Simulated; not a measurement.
# Hg2P2Na4, HSE06: a self-consistent calculation at fixed positions

Program: an electronic-structure code (development build), plane waves with its own PAW datasets. The cell is a known structure type with other elements put in, at an estimated volume. It was generated, and needn't be a real material.

## Input

Lengths are in Å, energies in eV and positions fractional. Keys for the starting density, mixing and convergence are left out.

```yaml
crystal:
  lattice:
    - [4.555564, 3.667571, 0.0]
    - [4.555564, -3.667571, 0.0]
    - [0.0, 0.0, -5.569664]
  atoms:
    - { symbol: Hg, position: [0.5, 0.5, 0.0] }
    - { symbol: Hg, position: [0.5, 0.5, 0.5] }
    - { symbol: P, position: [0.2405, 0.7595, 0.75] }
    - { symbol: P, position: [0.7595, 0.2405, 0.25] }
    - { symbol: Na, position: [0.6861, 0.9685, 0.75] }
    - { symbol: Na, position: [0.3139, 0.0315, 0.25] }
    - { symbol: Na, position: [0.9685, 0.6861, 0.25] }
    - { symbol: Na, position: [0.0315, 0.3139, 0.75] }
kpoints:
  mp_grid: { grid: [2, 2, 2], shift: [0, 0, 0] }
magnetization:
  spin_polarized: false
scf:
  occupations: { method: fermi_dirac }
hamiltonian:
  pseudopotentials: { kind: paw }
  xc: hse06
basis:
  ecutwfc: 420
```

## Result

The hybrid ran on the mesh above. Its free energy and density were then corrected to a 3×3×3 mesh, by adding the change that a PBE run showed between the two meshes.

- Free energy: -35092.8913 eV per cell, -4386.6114 eV per atom (its zero depends on the PAW datasets)
- Valence electrons: 86
- k-points at the start of the run: 6
- Spin: not polarised

Electrons near each atom are the smooth valence density's integral over a sphere (radii in Å: Hg 1.40, P 1.39, Na 1.40). The spheres may overlap, only waves up to 11 Å⁻¹ are summed, and the values aren't ionic charges.

| Atom | Electrons |
|---|---|
| Hg 1 | 18.89 |
| Hg 2 | 18.89 |
| P 3 | 4.62 |
| P 4 | 4.62 |
| Na 5 | 8.24 |
| Na 6 | 8.24 |
| Na 7 | 8.24 |
| Na 8 | 8.24 |

Long-wave Fourier components of the smooth valence density, as its integral over the cell times exp(-iG·r), in electrons:

| h k l | d, Å | Re | Im |
|---|---|---|---|
| 0 1 0 | 5.714 | -24.7 | 0.00 |
| 1 0 0 | 5.714 | -24.7 | 0.00 |
| 1 1 0 | 4.556 | 21.5 | 0.00 |
| 0 1 1 | 3.988 | 4.85 | 0.00 |
| 0 1 -1 | 3.988 | -4.85 | 0.00 |
| 1 0 1 | 3.988 | -4.85 | 0.00 |
| 1 0 -1 | 3.988 | 4.85 | 0.00 |
| 1 -1 0 | 3.668 | 17.8 | 0.00 |
| 1 -1 1 | 3.063 | -25.6 | 0.00 |
| 1 -1 -1 | 3.063 | 25.6 | 0.00 |
| 0 2 0 | 2.857 | 23.8 | 0.00 |
| 2 0 0 | 2.857 | 23.8 | 0.00 |
| 1 2 0 | 2.806 | -39.5 | 0.00 |
| 2 1 0 | 2.806 | -39.5 | 0.00 |

This state isn't known to be the ground state.
